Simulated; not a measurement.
# LaTl, r2SCAN with spin-orbit coupling: a self-consistent calculation at fixed positions

Program: an electronic-structure code (development build), plane waves with its own PAW datasets. The cell is a known structure type with other elements put in, then strained and with its atoms displaced. It was generated, and needn't be a real material.

## Input

Lengths are in Å, energies in eV and positions fractional. Keys for the starting density, mixing and convergence are left out.

```yaml
crystal:
  lattice:
    - [4.034085, -0.005308, -0.001235]
    - [-0.005308, 4.021918, -0.001391]
    - [-0.001235, -0.001391, 4.032278]
  atoms:
    - { symbol: La, position: [0.495338, 0.43922, 0.54546] }
    - { symbol: Tl, position: [0.979308, 0.863493, 0.961514] }
kpoints:
  mp_grid: { grid: [5, 5, 5], shift: [0.0, 0.0, 0.5] }
magnetization:
  noncollinear: true
  spin_orbit: true
scf:
  occupations: { method: gaussian, width: 0.0105 }
hamiltonian:
  pseudopotentials: { kind: paw_fr }
  xc: r2scan
basis:
  ecutwfc: 500
```

## Result

- Free energy: -17677.3634 eV per cell, -8838.6817 eV per atom (its zero depends on the PAW datasets)
- Energy extrapolated to zero smearing: -17677.3634 eV per cell
- Valence electrons: 24
- k-points at the start of the run: 63
- Spin: spinor wavefunctions, with every site's spin moment under 0.01 μB

Electrons near each atom are the smooth valence density's integral over a sphere (radii in Å: La 1.40, Tl 1.40). The spheres may overlap, only waves up to 11 Å⁻¹ are summed, and the values aren't ionic charges.

| Atom | Electrons |
|---|---|
| La 1 | 8.16 |
| Tl 2 | 11.43 |

Long-wave Fourier components of the smooth valence density, as its integral over the cell times exp(-iG·r), in electrons:

| h k l | d, Å | Re | Im |
|---|---|---|---|
| 1 0 0 | 4.034 | 3.05 | 1.01 |
| 0 0 1 | 4.032 | 3.11 | 3.87 |
| 0 1 0 | 4.022 | 0.42 | 4.66 |
| 1 0 -1 | 2.853 | 9.87 | 0.38 |
| 1 -1 0 | 2.852 | 8.20 | -5.56 |
| 1 0 1 | 2.851 | 9.52 | 1.46 |
| 0 1 -1 | 2.849 | 8.11 | 5.97 |
| 0 1 1 | 2.847 | 6.50 | 6.14 |
| 1 1 0 | 2.845 | 6.82 | 6.83 |
| 1 -1 1 | 2.329 | 2.37 | -0.84 |
| 1 -1 -1 | 2.328 | 0.33 | -3.83 |
| 1 1 -1 | 2.325 | 1.73 | 1.76 |
| 1 1 1 | 2.323 | -0.78 | 4.24 |
| 2 0 0 | 2.017 | 5.18 | 1.07 |

This state isn't known to be the ground state.
